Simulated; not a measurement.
# Cl6K2Ti, r2SCAN +U: a self-consistent calculation at fixed positions

Program: an electronic-structure code (development build), plane waves with its own PAW datasets. The cell is strained, with displaced atoms. It was generated, and needn't be a real material.

## Input

Lengths are in Å, energies in eV and positions fractional. Keys for the starting density, mixing and convergence are left out.

```yaml
crystal:
  lattice:
    - [0.023641, 4.835245, 4.793368]
    - [4.818208, 0.006673, 4.810336]
    - [4.817407, 4.851412, 0.007474]
  atoms:
    - { symbol: Cl, position: [0.760078, 0.234903, 0.249719] }
    - { symbol: Cl, position: [0.236332, 0.763894, 0.240134] }
    - { symbol: Cl, position: [0.238942, 0.760586, 0.760441] }
    - { symbol: Cl, position: [0.754998, 0.246952, 0.742917] }
    - { symbol: Cl, position: [0.231297, 0.237713, 0.776886] }
    - { symbol: Cl, position: [0.753066, 0.771177, 0.238635] }
    - { symbol: K, position: [0.239079, 0.250354, 0.250197] }
    - { symbol: K, position: [0.743596, 0.748774, 0.750877] }
    - { symbol: Ti, position: [0.999841, 0.007664, 0.990867] }
kpoints:
  mp_grid: { grid: [3, 3, 3], shift: [0.5, 0.0, 0.0] }
magnetization:
  spin_polarized: false
scf:
  occupations: { method: gaussian, width: 0.1403 }
hamiltonian:
  pseudopotentials: { kind: paw }
  xc: r2scan
  hubbard:
    projectors: all-electron-ortho-atomic
    sites: [{ species: Ti, l: d, u_eff: 2.48 }]
    double_counting: amf
basis:
  ecutwfc: 500
```

## Result

- Free energy: -12109.1316 eV per cell, -1345.4591 eV per atom (its zero depends on the PAW datasets)
- Energy extrapolated to zero smearing: -12109.1316 eV per cell
- Valence electrons: 72
- k-points at the start of the run: 14
- Spin: not polarised

Electrons near each atom are the smooth valence density's integral over a sphere (radii in Å: Cl 1.28, K 1.40, Ti 1.40). The spheres may overlap, only waves up to 11 Å⁻¹ are summed, and the values aren't ionic charges.

| Atom | Electrons |
|---|---|
| Cl 1 | 6.26 |
| Cl 2 | 6.26 |
| Cl 3 | 6.27 |
| Cl 4 | 6.25 |
| Cl 5 | 6.30 |
| Cl 6 | 6.27 |
| K 7 | 7.80 |
| K 8 | 7.80 |
| Ti 9 | 11.18 |

Eigenvalues of the Hubbard occupation matrices (for one spin):

- Ti 9 3d: 0.16 0.16 0.17 0.36 0.38

Long-wave Fourier components of the smooth valence density, as its integral over the cell times exp(-iG·r), in electrons:

| h k l | d, Å | Re | Im |
|---|---|---|---|
| 1 1 1 | 5.574 | 11.1 | 0.09 |
| 0 1 0 | 5.564 | 12.6 | -0.49 |
| 0 0 1 | 5.562 | 11.8 | 0.42 |
| 1 0 0 | 5.537 | 12.3 | 0.13 |
| 1 0 1 | 4.840 | 6.56 | -1.33 |
| 0 1 1 | 4.806 | 6.56 | -0.33 |
| 1 1 0 | 4.798 | 6.74 | -1.34 |
| 1 1 2 | 3.418 | 10.6 | 0.03 |
| 0 1 -1 | 3.411 | 10.8 | 0.17 |
| 1 2 1 | 3.404 | 10.8 | 0.89 |
| 2 1 1 | 3.404 | 10.7 | 0.41 |
| 1 -1 0 | 3.402 | 10.7 | 1.18 |
| 1 0 -1 | 3.387 | 10.8 | -1.09 |
| 1 0 2 | 2.918 | 7.38 | 0.64 |

This state isn't known to be the ground state.
